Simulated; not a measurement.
# MnBi2Te4, a composed functional: a self-consistent calculation at fixed positions

Program: an electronic-structure code (development build), plane waves with its own PAW datasets. The cell matches entry 7210230 of the Crystallography Open Database, at 0.977 times its volume per atom.

## Input

Lengths are in Å, energies in eV and positions fractional. Keys for the starting density, mixing and convergence are left out.

```yaml
crystal:
  lattice:
    - [2.150399, 3.724595, 0.0]
    - [-2.150399, 3.724595, 0.0]
    - [0.0, -2.483064, 13.533235]
  atoms:
    - { symbol: Mn, position: [0.0, 0.0, 0.0] }
    - { symbol: Bi, position: [0.4249, 0.4249, 0.2747] }
    - { symbol: Bi, position: [0.5751, 0.5751, 0.7253] }
    - { symbol: Te, position: [0.1333, 0.1333, 0.3999] }
    - { symbol: Te, position: [0.8667, 0.8667, 0.6001] }
    - { symbol: Te, position: [0.2944, 0.2944, 0.8832] }
    - { symbol: Te, position: [0.7056, 0.7056, 0.1168] }
kpoints:
  mp_grid: { grid: [3, 3, 1], shift: [0, 0, 0] }
magnetization:
  spin_polarized: false
scf:
  occupations: { method: fermi_dirac }
hamiltonian:
  pseudopotentials: { kind: paw }
  xc:
    exchange: pbe
    correlation: pbe
    exx: { coeff: 0.325, omega: 0.157 }
basis:
  ecutwfc: 420
```

## Result

The hybrid ran on the mesh above. Its free energy and density were then corrected to a 5×5×2 mesh, by adding the change that a PBE run showed between the two meshes.

- Free energy: -56641.2377 eV per cell, -8091.6054 eV per atom (its zero depends on the PAW datasets)
- Valence electrons: 109
- k-points at the start of the run: 4
- Spin: not polarised

Electrons near each atom are the smooth valence density's integral over a sphere (radii in Å: Mn 1.40, Bi 1.40, Te 1.40). The spheres may overlap, only waves up to 11 Å⁻¹ are summed, and the values aren't ionic charges.

| Atom | Electrons |
|---|---|
| Mn 1 | 13.91 |
| Bi 2 | 12.65 |
| Bi 3 | 12.65 |
| Te 4 | 14.07 |
| Te 5 | 14.07 |
| Te 6 | 14.10 |
| Te 7 | 14.10 |

Long-wave Fourier components of the smooth valence density, as its integral over the cell times exp(-iG·r), in electrons:

| h k l | d, Å | Re | Im |
|---|---|---|---|
| 0 0 1 | 13.533 | 8.22 | 0.00 |
| 0 0 2 | 6.767 | 0.98 | 0.00 |
| 0 0 3 | 4.511 | 15.2 | 0.00 |
| 0 1 0 | 3.709 | 3.33 | 0.00 |
| 1 0 0 | 3.709 | 3.33 | 0.00 |
| 1 1 -1 | 3.709 | 3.32 | 0.00 |
| 0 1 -1 | 3.663 | 1.68 | 0.00 |
| 1 0 -1 | 3.663 | 1.68 | 0.00 |
| 1 1 0 | 3.663 | 1.68 | 0.00 |
| 0 1 1 | 3.497 | -5.78 | 0.00 |
| 1 0 1 | 3.497 | -5.78 | 0.00 |
| 1 1 -2 | 3.497 | -5.80 | 0.00 |
| 0 1 -2 | 3.385 | -7.22 | 0.00 |
| 1 0 -2 | 3.385 | -7.22 | 0.00 |

This state isn't known to be the ground state.
